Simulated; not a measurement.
# Au2Pt2In4, RPBE: a self-consistent calculation at fixed positions

Program: an electronic-structure code (development build), plane waves with its own PAW datasets. The cell is a known structure type with other elements put in, at an estimated volume. It was generated, and needn't be a real material.

## Input

Lengths are in Å, energies in eV and positions fractional. Keys for the starting density, mixing and convergence are left out.

```yaml
crystal:
  lattice:
    - [4.354195, 0.0, 0.0]
    - [2.177097, -5.234444, 0.0]
    - [0.0, 0.0, -7.301755]
  atoms:
    - { symbol: Au, position: [0.788, 0.424, 0.75] }
    - { symbol: Au, position: [0.212, 0.576, 0.25] }
    - { symbol: Pt, position: [0.067, 0.866, 0.75] }
    - { symbol: Pt, position: [0.933, 0.134, 0.25] }
    - { symbol: In, position: [0.359, 0.282, 0.95] }
    - { symbol: In, position: [0.641, 0.718, 0.45] }
    - { symbol: In, position: [0.641, 0.718, 0.05] }
    - { symbol: In, position: [0.359, 0.282, 0.55] }
kpoints:
  mp_grid: { grid: [5, 4, 3], shift: [0.0, 0.0, 0.0] }
magnetization:
  spin_polarized: false
scf:
  occupations: { method: tetrahedron }
  lower_state_search: "off"
hamiltonian:
  pseudopotentials: { kind: paw }
  xc: rpbe
basis:
  ecutwfc: 420
```

## Result

- Free energy: -73824.3658 eV per cell, -9228.0457 eV per atom (its zero depends on the PAW datasets)
- Valence electrons: 126
- k-points at the start of the run: 22
- Spin: not polarised

Electrons near each atom are the smooth valence density's integral over a sphere (radii in Å: Au 1.40, Pt 1.40, In 1.40). The spheres may overlap, only waves up to 11 Å⁻¹ are summed, and the values aren't ionic charges.

| Atom | Electrons |
|---|---|
| Au 1 | 18.04 |
| Au 2 | 18.04 |
| Pt 3 | 16.68 |
| Pt 4 | 16.68 |
| In 5 | 11.50 |
| In 6 | 11.50 |
| In 7 | 11.50 |
| In 8 | 11.50 |

Long-wave Fourier components of the smooth valence density, as its integral over the cell times exp(-iG·r), in electrons:

| h k l | d, Å | Re | Im |
|---|---|---|---|
| 0 1 0 | 5.234 | -16.6 | 0.00 |
| 0 1 1 | 4.254 | 4.40 | 0.00 |
| 0 1 -1 | 4.254 | -4.40 | 0.00 |
| 1 0 0 | 4.020 | 7.94 | 0.00 |
| 1 1 0 | 4.020 | 7.94 | 0.00 |
| 0 0 2 | 3.651 | -24.2 | 0.00 |
| 1 0 1 | 3.522 | -7.44 | 0.00 |
| 1 0 -1 | 3.522 | 7.44 | 0.00 |
| 1 1 1 | 3.522 | 7.44 | 0.00 |
| 1 1 -1 | 3.522 | -7.44 | 0.00 |
| 0 1 2 | 2.994 | 1.39 | 0.00 |
| 0 1 -2 | 2.994 | 1.39 | 0.00 |
| 1 2 0 | 2.723 | 16.4 | 0.00 |
| 1 -1 0 | 2.723 | 16.4 | 0.00 |

This state isn't known to be the ground state.
